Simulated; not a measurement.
# Fe2Zr4, r2SCAN: a self-consistent calculation at fixed positions

Program: an electronic-structure code (development build), plane waves with its own PAW datasets. The cell matches entry 1523794 of the Crystallography Open Database, at 1.027 times its volume per atom.

## Input

Lengths are in Å, energies in eV and positions fractional. Keys for the starting density, mixing and convergence are left out.

```yaml
crystal:
  lattice:
    - [-3.22123, 3.22123, 2.82318]
    - [3.22123, -3.22123, 2.82318]
    - [3.22123, 3.22123, -2.82318]
  atoms:
    - { symbol: Fe, position: [0.25, 0.25, 0.0] }
    - { symbol: Fe, position: [0.75, 0.75, 0.0] }
    - { symbol: Zr, position: [0.6728, 0.1728, 0.8456] }
    - { symbol: Zr, position: [0.1728, 0.3272, 0.5] }
    - { symbol: Zr, position: [0.3272, 0.8272, 0.1544] }
    - { symbol: Zr, position: [0.8272, 0.6728, 0.5] }
kpoints:
  mp_grid: { grid: [4, 4, 4], shift: [0.0, 0.0, 0.0] }
magnetization:
  spin_polarized: false
scf:
  occupations: { method: gaussian, width: 0.0381 }
  lower_state_search: "off"
hamiltonian:
  pseudopotentials: { kind: paw }
  xc: r2scan
basis:
  ecutwfc: 500
```

## Result

- Free energy: -25751.3494 eV per cell, -4291.8916 eV per atom (its zero depends on the PAW datasets)
- Energy extrapolated to zero smearing: -25751.3478 eV per cell
- Valence electrons: 80
- k-points at the start of the run: 13
- Spin: not polarised

Electrons near each atom are the smooth valence density's integral over a sphere (radii in Å: Fe 1.40, Zr 1.40). The spheres may overlap, only waves up to 11 Å⁻¹ are summed, and the values aren't ionic charges.

| Atom | Electrons |
|---|---|
| Fe 1 | 15.88 |
| Fe 2 | 15.88 |
| Zr 3 | 10.00 |
| Zr 4 | 10.00 |
| Zr 5 | 10.00 |
| Zr 6 | 10.00 |

Long-wave Fourier components of the smooth valence density, as its integral over the cell times exp(-iG·r), in electrons:

| h k l | d, Å | Re | Im |
|---|---|---|---|
| 0 0 1 | 4.556 | 20.1 | 0.00 |
| 1 -1 0 | 4.556 | 20.1 | 0.00 |
| 1 -1 1 | 3.221 | 9.49 | 0.00 |
| 1 -1 -1 | 3.221 | 9.49 | 0.00 |
| 1 1 -1 | 2.823 | -0.36 | 0.00 |
| 0 1 1 | 2.566 | 14.0 | 0.00 |
| 0 1 -2 | 2.566 | -14.0 | 0.00 |
| 1 0 1 | 2.566 | -14.0 | 0.00 |
| 1 0 -2 | 2.566 | 14.0 | 0.00 |
| 1 -2 0 | 2.566 | -14.0 | 0.00 |
| 1 -2 1 | 2.566 | 14.0 | 0.00 |
| 2 -1 0 | 2.566 | 14.0 | 0.00 |
| 2 -1 -1 | 2.566 | -14.0 | 0.00 |
| 0 2 -1 | 2.400 | -23.3 | 0.00 |

This state isn't known to be the ground state.
